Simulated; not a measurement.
# Na2Cd2In2F2, PBE: a self-consistent calculation at fixed positions

Program: an electronic-structure code (development build), plane waves with its own PAW datasets. The cell is a known structure type with other elements put in, then strained and with its atoms displaced. It was generated, and needn't be a real material.

## Input

Lengths are in Å, energies in eV and positions fractional. Keys for the starting density, mixing and convergence are left out.

```yaml
crystal:
  lattice:
    - [4.286573, -0.001511, -0.000473]
    - [-0.001511, 4.293043, -0.002695]
    - [-0.001005, -0.005732, 9.116478]
  atoms:
    - { symbol: Na, position: [0.252817, 0.251645, 0.358715] }
    - { symbol: Na, position: [0.740524, 0.761451, 0.635155] }
    - { symbol: Cd, position: [0.245307, 0.759472, 0.008871] }
    - { symbol: Cd, position: [0.74789, 0.253551, 0.996365] }
    - { symbol: In, position: [0.254465, 0.233401, 0.813452] }
    - { symbol: In, position: [0.73803, 0.73409, 0.183354] }
    - { symbol: F, position: [0.240875, 0.734748, 0.495673] }
    - { symbol: F, position: [0.746854, 0.239963, 0.494367] }
kpoints:
  mp_grid: { grid: [4, 4, 2], shift: [0.0, 0.5, 0.0] }
magnetization:
  spin_polarized: false
scf:
  occupations: { method: methfessel_paxton, width: 0.1252 }
  lower_state_search: "off"
hamiltonian:
  pseudopotentials: { kind: paw }
  xc: pbe
basis:
  ecutwfc: 420
```

## Result

- Free energy: -32295.2262 eV per cell, -4036.9033 eV per atom (its zero depends on the PAW datasets)
- Energy extrapolated to zero smearing: -32295.2256 eV per cell
- Valence electrons: 98
- k-points at the start of the run: 16
- Spin: not polarised

Electrons near each atom are the smooth valence density's integral over a sphere (radii in Å: Na 1.40, Cd 1.40, In 1.40, F 0.96). The spheres may overlap, only waves up to 11 Å⁻¹ are summed, and the values aren't ionic charges.

| Atom | Electrons |
|---|---|
| Na 1 | 8.23 |
| Na 2 | 8.22 |
| Cd 3 | 18.97 |
| Cd 4 | 18.97 |
| In 5 | 11.50 |
| In 6 | 11.54 |
| F 7 | 6.63 |
| F 8 | 6.63 |

Long-wave Fourier components of the smooth valence density, as its integral over the cell times exp(-iG·r), in electrons:

| h k l | d, Å | Re | Im |
|---|---|---|---|
| 0 0 1 | 9.117 | 22.6 | -1.18 |
| 0 0 2 | 4.558 | 30.1 | -0.63 |
| 0 1 0 | 4.293 | 0.90 | -0.06 |
| 1 0 0 | 4.287 | -1.07 | -0.02 |
| 0 1 -1 | 3.886 | -6.17 | -2.15 |
| 0 1 1 | 3.882 | 7.12 | 2.04 |
| 1 0 -1 | 3.880 | -4.36 | -0.15 |
| 1 0 1 | 3.879 | 4.37 | 0.10 |
| 0 1 -2 | 3.127 | -26.8 | 0.13 |
| 0 1 2 | 3.123 | 27.2 | 1.16 |
| 1 0 -2 | 3.123 | -21.4 | 0.32 |
| 1 0 2 | 3.122 | 23.5 | 1.36 |
| 0 0 3 | 3.039 | 12.6 | -2.16 |
| 1 -1 0 | 3.034 | -9.82 | -1.59 |

This state isn't known to be the ground state.
